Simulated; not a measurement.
# Li2K2Se2, a composed functional: a self-consistent calculation at fixed positions

Program: an electronic-structure code (development build), plane waves with its own PAW datasets. The cell is strained, with displaced atoms. It was generated, and needn't be a real material.

## Input

Lengths are in Å, energies in eV and positions fractional. Keys for the starting density, mixing and convergence are left out.

```yaml
crystal:
  lattice:
    - [4.475636, -0.01194, -0.002858]
    - [-0.01194, 4.548978, -0.012336]
    - [-0.004582, -0.019775, 7.238677]
  atoms:
    - { symbol: Li, position: [0.703976, 0.257847, 0.046185] }
    - { symbol: Li, position: [0.21833, 0.761604, 0.977247] }
    - { symbol: K, position: [0.229936, 0.219064, 0.608813] }
    - { symbol: K, position: [0.72596, 0.80671, 0.374038] }
    - { symbol: Se, position: [0.242499, 0.257585, 0.200564] }
    - { symbol: Se, position: [0.753923, 0.707237, 0.810498] }
kpoints:
  mp_grid: { grid: [2, 2, 2], shift: [0, 0, 0] }
magnetization:
  spin_polarized: false
scf:
  occupations: { method: methfessel_paxton, width: 0.097 }
hamiltonian:
  pseudopotentials: { kind: paw }
  xc:
    exchange: pbe
    correlation: pbe
    exx: [{ coeff: 0.212, omega: 0.45 }, { coeff: 0.035 }]
basis:
  ecutwfc: 420
```

## Result

The hybrid ran on the mesh above. Its free energy and density were then corrected to a 4×4×3 mesh, by adding the change that a PBE run showed between the two meshes.

- Free energy: -14434.1027 eV per cell, -2405.6838 eV per atom (its zero depends on the PAW datasets)
- Valence electrons: 56
- k-points at the start of the run: 8
- Spin: not polarised

Electrons near each atom are the smooth valence density's integral over a sphere (radii in Å: Li 1.40, K 1.40, Se 1.40). The spheres may overlap, only waves up to 11 Å⁻¹ are summed, and the values aren't ionic charges.

| Atom | Electrons |
|---|---|
| Li 1 | 2.77 |
| Li 2 | 2.71 |
| K 3 | 7.86 |
| K 4 | 7.86 |
| Se 5 | 15.11 |
| Se 6 | 15.05 |

Long-wave Fourier components of the smooth valence density, as the integral over the cell of the density times exp(-iG·r), in electrons:

| h k l | d, Å | Re | Im |
|---|---|---|---|
| 0 0 1 | 7.239 | 3.74 | -1.32 |
| 0 1 0 | 4.549 | -0.59 | -0.78 |
| 1 0 0 | 4.476 | 0.61 | -0.07 |
| 0 1 -1 | 3.861 | 12.7 | 4.63 |
| 0 1 1 | 3.842 | -20.2 | -1.92 |
| 1 0 -1 | 3.809 | 15.0 | 0.07 |
| 1 0 1 | 3.804 | -14.6 | 2.27 |
| 0 0 2 | 3.619 | -14.3 | 0.91 |
| 1 -1 0 | 3.199 | 28.7 | -1.16 |
| 1 1 0 | 3.182 | -28.9 | -2.63 |
| 1 -1 1 | 2.929 | 2.43 | -3.71 |
| 1 -1 -1 | 2.923 | -8.85 | -2.97 |
| 1 1 -1 | 2.918 | -0.77 | -0.60 |
| 1 1 1 | 2.908 | 7.58 | 0.99 |

This state isn't known to be the ground state.
